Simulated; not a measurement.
# Co2Cl2O6N6, a composed functional: a self-consistent calculation at fixed positions

Program: an electronic-structure code (development build), plane waves with its own PAW datasets. The cell is a known structure type with other elements put in, then strained and with its atoms displaced. It was generated, and needn't be a real material.

## Input

Lengths are in Å, energies in eV and positions fractional. Keys for the starting density, mixing and convergence are left out.

```yaml
crystal:
  lattice:
    - [7.316694, 0.078227, -0.023636]
    - [-3.590601, 6.403894, 0.047832]
    - [-0.019912, 0.035033, 6.245145]
  atoms:
    - { symbol: Co, position: [0.678597, 0.326291, 0.303152] }
    - { symbol: Co, position: [0.330462, 0.661915, 0.793803] }
    - { symbol: Cl, position: [0.658182, 0.325075, 0.662575] }
    - { symbol: Cl, position: [0.336945, 0.661764, 0.166193] }
    - { symbol: O, position: [0.879932, 0.726139, 0.055953] }
    - { symbol: O, position: [0.140927, 0.86364, 0.550527] }
    - { symbol: O, position: [0.271675, 0.153232, 0.070048] }
    - { symbol: O, position: [0.146898, 0.276461, 0.551517] }
    - { symbol: O, position: [0.867647, 0.144922, 0.079578] }
    - { symbol: O, position: [0.739151, 0.874734, 0.555106] }
    - { symbol: "N", position: [0.793494, 0.58986, 0.170859] }
    - { symbol: "N", position: [0.201611, 0.797012, 0.691114] }
    - { symbol: "N", position: [0.413392, 0.202918, 0.185161] }
    - { symbol: "N", position: [0.213102, 0.412721, 0.683366] }
    - { symbol: "N", position: [0.813156, 0.225584, 0.178389] }
    - { symbol: "N", position: [0.57002, 0.791996, 0.700457] }
kpoints:
  mp_grid: { grid: [3, 3, 3], shift: [0.0, 0.0, 0.5] }
magnetization:
  spin_polarized: false
scf:
  occupations: { method: fermi_dirac }
  lower_state_search: "off"
hamiltonian:
  pseudopotentials: { kind: paw }
  xc: { exchange: r2scan, correlation: pbe }
basis:
  ecutwfc: 500
```

## Result

- Free energy: -18131.8521 eV per cell, -1133.2408 eV per atom (its zero depends on the PAW datasets)
- Energy extrapolated to zero smearing: -18131.6533 eV per cell
- Valence electrons: 114
- k-points at the start of the run: 14
- Spin: not polarised

Electrons near each atom are the smooth valence density's integral over a sphere (radii in Å: Co 1.39, Cl 1.28, O 0.95, N 1.02). The spheres may overlap, only waves up to 11 Å⁻¹ are summed, and the values aren't ionic charges.

| Atom | Electrons |
|---|---|
| Co 1 | 17.69 |
| Co 2 | 18.14 |
| Cl 3 | 6.25 |
| Cl 4 | 6.23 |
| O 5 | 6.06 |
| O 6 | 5.96 |
| O 7 | 6.00 |
| O 8 | 5.90 |
| O 9 | 6.29 |
| O 10 | 5.54 |
| N 11 | 5.66 |
| N 12 | 5.55 |
| N 13 | 5.56 |
| N 14 | 5.46 |
| N 15 | 6.22 |
| N 16 | 4.98 |

Long-wave Fourier components of the smooth valence density, as its integral over the cell times exp(-iG·r), in electrons:

| h k l | d, Å | Re | Im |
|---|---|---|---|
| 0 1 0 | 6.442 | -12.2 | -1.49 |
| 1 0 0 | 6.420 | -10.1 | -1.05 |
| 1 -1 0 | 6.304 | -12.9 | 1.13 |
| 0 0 1 | 6.245 | -0.87 | -0.74 |
| 0 1 1 | 4.509 | -31.0 | 2.73 |
| 1 0 -1 | 4.477 | -28.2 | -0.32 |
| 1 0 1 | 4.476 | 29.4 | -4.89 |
| 1 -1 -1 | 4.462 | 27.6 | 1.52 |
| 0 1 -1 | 4.459 | 28.1 | 4.18 |
| 1 -1 1 | 4.412 | -26.2 | 3.47 |
| 1 1 0 | 3.738 | 27.1 | 0.91 |
| 1 -2 0 | 3.670 | 25.8 | -2.08 |
| 2 -1 0 | 3.658 | 26.6 | -4.63 |
| 0 2 0 | 3.221 | -37.6 | -0.02 |

This state isn't known to be the ground state.
